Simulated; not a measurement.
# Hg2Se2, PBE: a self-consistent calculation at fixed positions

Program: an electronic-structure code (development build), plane waves with its own PAW datasets. The cell is strained, with displaced atoms. It was generated, and needn't be a real material.

## Input

Lengths are in Å, energies in eV and positions fractional. Keys for the starting density, mixing and convergence are left out.

```yaml
crystal:
  lattice:
    - [-2.988811, 6.051417, 3.058563]
    - [2.992042, 0.013049, 3.035696]
    - [2.973728, 3.002485, 0.031363]
  atoms:
    - { symbol: Hg, position: [0.98449, 0.998302, 0.007374] }
    - { symbol: Hg, position: [0.482259, 0.496186, 0.009506] }
    - { symbol: Se, position: [0.128054, 0.392177, 0.237616] }
    - { symbol: Se, position: [0.624965, 0.893659, 0.237537] }
kpoints:
  mp_grid: { grid: [3, 5, 5], shift: [0.0, 0.0, 0.5] }
magnetization:
  spin_polarized: false
scf:
  occupations: { method: fermi_dirac, width: 0.0173 }
  lower_state_search: "off"
hamiltonian:
  pseudopotentials: { kind: paw }
  xc: pbe
basis:
  ecutwfc: 420
```

## Result

- Free energy: -38565.5645 eV per cell, -9641.3911 eV per atom (its zero depends on the PAW datasets)
- Energy extrapolated to zero smearing: -38565.5645 eV per cell
- Valence electrons: 72
- k-points at the start of the run: 38
- Spin: not polarised

Electrons near each atom are the smooth valence density's integral over a sphere (radii in Å: Hg 1.40, Se 1.40). The spheres may overlap, only waves up to 11 Å⁻¹ are summed, and the values aren't ionic charges.

| Atom | Electrons |
|---|---|
| Hg 1 | 18.68 |
| Hg 2 | 18.70 |
| Se 3 | 15.15 |
| Se 4 | 15.13 |

Long-wave Fourier components of the smooth valence density, as its integral over the cell times exp(-iG·r), in electrons:

| h k l | d, Å | Re | Im |
|---|---|---|---|
| 1 0 0 | 6.972 | -0.18 | -0.45 |
| 0 1 0 | 3.637 | 0.08 | -0.28 |
| 0 1 1 | 3.610 | -0.08 | -0.07 |
| 1 0 1 | 3.608 | -0.18 | 0.15 |
| 1 1 1 | 3.489 | 28.8 | 25.6 |
| 2 0 0 | 3.486 | 26.8 | -18.0 |
| 1 -1 0 | 3.469 | 25.2 | 26.0 |
| 0 0 1 | 3.441 | 29.4 | -25.0 |
| 1 1 0 | 3.026 | 3.24 | 5.73 |
| 2 0 1 | 3.011 | 2.98 | 2.61 |
| 1 -1 -1 | 2.982 | 2.95 | 2.93 |
| 2 1 1 | 2.787 | 0.27 | -0.55 |
| 2 -1 0 | 2.755 | 0.41 | -0.48 |
| 1 0 -1 | 2.739 | 0.18 | -0.46 |

This state isn't known to be the ground state.
